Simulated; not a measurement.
# KAsF6, r2SCAN: a self-consistent calculation at fixed positions

Program: an electronic-structure code (development build), plane waves with its own PAW datasets. The cell is strained, with displaced atoms. It was generated, and needn't be a real material.

## Input

Lengths are in Å, energies in eV and positions fractional. Keys for the starting density, mixing and convergence are left out.

```yaml
crystal:
  lattice:
    - [3.812061, 2.200134, 2.416231]
    - [-3.780338, 2.134194, 2.425849]
    - [-0.041244, -4.408931, 2.486297]
  atoms:
    - { symbol: K, position: [0.481734, 0.494939, 0.471598] }
    - { symbol: As, position: [0.997931, 0.998599, 0.997132] }
    - { symbol: F, position: [0.258415, 0.194958, 0.910869] }
    - { symbol: F, position: [0.930792, 0.279825, 0.221273] }
    - { symbol: F, position: [0.221342, 0.940374, 0.250393] }
    - { symbol: F, position: [0.743039, 0.784761, 0.10665] }
    - { symbol: F, position: [0.066567, 0.732699, 0.755885] }
    - { symbol: F, position: [0.764087, 0.061963, 0.726706] }
kpoints:
  mp_grid: { grid: [4, 4, 4], shift: [0.0, 0.5, 0.0] }
magnetization:
  spin_polarized: false
scf:
  occupations: { method: fermi_dirac, width: 0.0149 }
  lower_state_search: "off"
hamiltonian:
  pseudopotentials: { kind: paw }
  xc: r2scan
basis:
  ecutwfc: 500
```

## Result

- Free energy: -11268.8668 eV per cell, -1408.6083 eV per atom (its zero depends on the PAW datasets)
- Energy extrapolated to zero smearing: -11268.8668 eV per cell
- Valence electrons: 66
- k-points at the start of the run: 32
- Spin: not polarised

Electrons near each atom are the smooth valence density's integral over a sphere (radii in Å: K 1.40, As 1.40, F 0.96). The spheres may overlap, only waves up to 11 Å⁻¹ are summed, and the values aren't ionic charges.

| Atom | Electrons |
|---|---|
| K 1 | 7.78 |
| As 2 | 17.67 |
| F 3 | 6.86 |
| F 4 | 6.77 |
| F 5 | 6.87 |
| F 6 | 6.79 |
| F 7 | 6.77 |
| F 8 | 6.78 |

Long-wave Fourier components of the smooth valence density, as the integral over the cell of the density times exp(-iG·r), in electrons:

| h k l | d, Å | Re | Im |
|---|---|---|---|
| 0 0 1 | 4.943 | 16.3 | -1.54 |
| 1 0 0 | 4.885 | 18.2 | -0.43 |
| 0 1 0 | 4.854 | 18.9 | 0.11 |
| 1 0 -1 | 3.825 | 17.6 | -0.89 |
| 1 -1 0 | 3.796 | 18.8 | -0.70 |
| 0 1 -1 | 3.768 | 19.2 | -2.32 |
| 0 1 1 | 3.223 | 16.2 | 1.31 |
| 1 0 1 | 3.205 | 15.7 | 0.62 |
| 1 1 0 | 3.173 | 12.9 | 0.46 |
| 1 -1 -1 | 3.032 | 12.0 | 0.31 |
| 1 -1 1 | 2.990 | 13.3 | -2.68 |
| 1 1 -1 | 2.977 | 14.3 | -2.38 |
| 0 0 2 | 2.471 | -3.28 | -1.34 |
| 1 1 1 | 2.442 | -19.2 | -2.33 |

This state isn't known to be the ground state.
